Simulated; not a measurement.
# HgI2, B3LYP: a self-consistent calculation at fixed positions

Program: an electronic-structure code (development build), plane waves with its own PAW datasets. The cell is a known structure type with other elements put in, at an estimated volume. It was generated, and needn't be a real material.

## Input

Lengths are in Å, energies in eV and positions fractional. Keys for the starting density, mixing and convergence are left out.

```yaml
crystal:
  lattice:
    - [2.151016, 3.725667, 0.0]
    - [-2.151016, 3.725667, 0.0]
    - [0.0, 0.0, 6.952789]
  atoms:
    - { symbol: Hg, position: [0.0, 0.0, 0.0] }
    - { symbol: I, position: [0.3333, 0.3334, 0.2492] }
    - { symbol: I, position: [0.6667, 0.6666, 0.7508] }
kpoints:
  mp_grid: { grid: [3, 3, 2], shift: [0, 0, 0] }
magnetization:
  spin_polarized: false
scf:
  occupations: { method: fermi_dirac }
hamiltonian:
  pseudopotentials: { kind: paw }
  xc: b3lyp
basis:
  ecutwfc: 420
```

## Result

The hybrid ran on the mesh above. Its free energy and density were then corrected to a 5×5×3 mesh, by adding the change that a BLYP run showed between the two meshes.

- Free energy: -28885.8717 eV per cell, -9628.6239 eV per atom (its zero depends on the PAW datasets)
- Valence electrons: 54
- k-points at the start of the run: 8
- Spin: not polarised

Electrons near each atom are the smooth valence density's integral over a sphere (radii in Å: Hg 1.40, I 1.40). The spheres may overlap, only waves up to 11 Å⁻¹ are summed, and the values aren't ionic charges.

| Atom | Electrons |
|---|---|
| Hg 1 | 18.42 |
| I 2 | 15.08 |
| I 3 | 15.08 |

Long-wave Fourier components of the smooth valence density, as the integral over the cell of the density times exp(-iG·r), in electrons:

| h k l | d, Å | Re | Im |
|---|---|---|---|
| 0 0 1 | 6.953 | 18.2 | 0.00 |
| 0 1 0 | 3.726 | 2.57 | 0.00 |
| 1 0 0 | 3.726 | 2.59 | 0.00 |
| 1 1 0 | 3.726 | 2.59 | 0.00 |
| 0 0 2 | 3.476 | -8.79 | 0.00 |
| 0 1 1 | 3.284 | -5.57 | 0.00 |
| 0 1 -1 | 3.284 | 32.2 | 0.00 |
| 1 1 1 | 3.284 | 32.2 | 0.00 |
| 1 1 -1 | 3.284 | -5.58 | 0.00 |
| 1 0 1 | 3.284 | -5.58 | 0.00 |
| 1 0 -1 | 3.284 | 32.2 | 0.00 |
| 0 1 2 | 2.542 | 19.1 | 0.00 |
| 0 1 -2 | 2.542 | 19.5 | 0.00 |
| 1 0 2 | 2.542 | 19.1 | 0.00 |

This state isn't known to be the ground state.
